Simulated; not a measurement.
# Bi2Ga2Se4, r2SCAN: a self-consistent calculation at fixed positions

Program: an electronic-structure code (development build), plane waves with its own PAW datasets. The cell is a known structure type with other elements put in, then strained and with its atoms displaced. It was generated, and needn't be a real material.

## Input

Lengths are in Å, energies in eV and positions fractional. Keys for the starting density, mixing and convergence are left out.

```yaml
crystal:
  lattice:
    - [-0.048198, -0.221951, 6.685916]
    - [4.129959, -4.215526, 3.451983]
    - [4.194388, 4.231757, -3.512469]
  atoms:
    - { symbol: Bi, position: [0.249721, 0.004228, 0.979835] }
    - { symbol: Bi, position: [0.740239, 0.000264, 0.036483] }
    - { symbol: Ga, position: [0.74358, 0.510739, 0.504631] }
    - { symbol: Ga, position: [0.266543, 0.501784, 0.526283] }
    - { symbol: Se, position: [0.6239, 0.485732, 0.775225] }
    - { symbol: Se, position: [0.177846, 0.185217, 0.494129] }
    - { symbol: Se, position: [0.367496, 0.459401, 0.174528] }
    - { symbol: Se, position: [0.868913, 0.820713, 0.52602] }
kpoints:
  mp_grid: { grid: [4, 3, 3], shift: [0.0, 0.5, 0.0] }
magnetization:
  spin_polarized: false
scf:
  occupations: { method: gaussian, width: 0.0548 }
  lower_state_search: "off"
hamiltonian:
  pseudopotentials: { kind: paw }
  xc: r2scan
basis:
  ecutwfc: 500
```

## Result

- Free energy: -54315.5987 eV per cell, -6789.4498 eV per atom (its zero depends on the PAW datasets)
- Energy extrapolated to zero smearing: -54315.5948 eV per cell
- Valence electrons: 120
- k-points at the start of the run: 19
- Spin: not polarised

Electrons near each atom are the smooth valence density's integral over a sphere (radii in Å: Bi 1.40, Ga 1.40, Se 1.40). The spheres may overlap, only waves up to 11 Å⁻¹ are summed, and the values aren't ionic charges.

| Atom | Electrons |
|---|---|
| Bi 1 | 12.63 |
| Bi 2 | 12.62 |
| Ga 3 | 11.93 |
| Ga 4 | 12.47 |
| Se 5 | 15.35 |
| Se 6 | 14.96 |
| Se 7 | 14.94 |
| Se 8 | 14.98 |

Long-wave Fourier components of the smooth valence density, as its integral over the cell times exp(-iG·r), in electrons:

| h k l | d, Å | Re | Im |
|---|---|---|---|
| 0 0 1 | 5.855 | -18.3 | 4.17 |
| 0 1 0 | 5.836 | -14.6 | -4.58 |
| 1 1 -1 | 5.358 | -2.99 | -2.72 |
| 1 0 -1 | 5.244 | -5.09 | -0.96 |
| 1 1 0 | 5.171 | 2.96 | 5.71 |
| 1 0 0 | 5.017 | -6.00 | -2.79 |
| 0 1 1 | 4.162 | 18.6 | -6.30 |
| 0 1 -1 | 4.106 | 26.7 | 1.54 |
| 2 1 -1 | 3.337 | 9.88 | -5.75 |
| 1 1 -2 | 3.322 | -46.4 | 2.26 |
| 1 0 -2 | 3.308 | 25.6 | -7.35 |
| 1 2 -1 | 3.296 | 31.1 | 0.08 |
| 1 2 0 | 3.265 | -35.8 | -0.55 |
| 1 -1 -1 | 3.217 | -35.1 | 3.80 |

This state isn't known to be the ground state.
